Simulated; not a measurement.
# Ti2Ge4, PBE0: a self-consistent calculation at fixed positions

Program: an electronic-structure code (development build), plane waves with its own PAW datasets. The cell matches entry 1539268 of the Crystallography Open Database, at 0.990 times its volume per atom.

## Input

Lengths are in Å, energies in eV and positions fractional. Keys for the starting density, mixing and convergence are left out.

```yaml
crystal:
  lattice:
    - [0.0, 2.506579, 4.282613]
    - [0.0, -2.506579, 4.282613]
    - [4.417161, 2.506579, 0.0]
  atoms:
    - { symbol: Ti, position: [0.0, 0.0, 0.0], spin: 1.0 }
    - { symbol: Ti, position: [0.25, 0.25, 0.5], spin: -1.0 }
    - { symbol: Ge, position: [0.667, 0.333, 0.666] }
    - { symbol: Ge, position: [0.333, 0.667, 0.334] }
    - { symbol: Ge, position: [0.583, 0.917, 0.834] }
    - { symbol: Ge, position: [0.917, 0.583, 0.166] }
kpoints:
  mp_grid: { grid: [3, 3, 2], shift: [0, 0, 0] }
magnetization:
  spin_polarized: true
scf:
  occupations: { method: gaussian, width: 0.1359 }
hamiltonian:
  pseudopotentials: { kind: paw }
  xc: pbe0
basis:
  ecutwfc: 420
```

## Result

The hybrid ran on the mesh above. Its free energy and density were then corrected to a 5×5×4 mesh, by adding the change that a PBE run showed between the two meshes.

- Free energy: -22184.3680 eV per cell, -3697.3947 eV per atom (its zero depends on the PAW datasets)
- Valence electrons: 80
- k-points at the start of the run: 8
- Spin: collinear
- Total spin moment of the cell: about -0.1 μB

Electrons near each atom are the smooth valence density's integral over a sphere (radii in Å: Ti 1.40, Ge 1.40). The spheres may overlap, only waves up to 11 Å⁻¹ are summed, and the values aren't ionic charges. The spin moments are the program's own, from other spheres that don't overlap.

| Atom | Electrons | Spin moment, μB |
|---|---|---|
| Ti 1 | 10.98 | -0.05 |
| Ti 2 | 10.98 | -0.05 |
| Ge 3 | 13.15 | 0.00 |
| Ge 4 | 13.15 | 0.00 |
| Ge 5 | 13.15 | 0.00 |
| Ge 6 | 13.15 | 0.00 |

Long-wave Fourier components of the smooth valence density, as its integral over the cell times exp(-iG·r), in electrons:

| h k l | d, Å | Re | Im |
|---|---|---|---|
| 0 1 0 | 3.886 | -2.22 | 2.22 |
| 0 1 -1 | 3.886 | -2.23 | -2.23 |
| 1 0 0 | 3.886 | -2.22 | 2.22 |
| 1 0 1 | 3.886 | -2.23 | -2.23 |
| 1 1 1 | 3.075 | -4.98 | 0.00 |
| 1 1 -1 | 3.075 | -4.98 | 0.00 |
| 0 1 1 | 2.434 | 22.9 | 22.9 |
| 0 1 -2 | 2.434 | 22.9 | -22.9 |
| 1 0 2 | 2.434 | 22.9 | -22.9 |
| 1 0 -1 | 2.434 | 22.9 | 22.9 |
| 1 2 0 | 2.389 | -2.54 | -2.54 |
| 1 2 -1 | 2.389 | -2.54 | 2.54 |
| 2 1 0 | 2.389 | -2.54 | -2.54 |
| 2 1 1 | 2.389 | -2.54 | 2.54 |

This state isn't known to be the ground state.
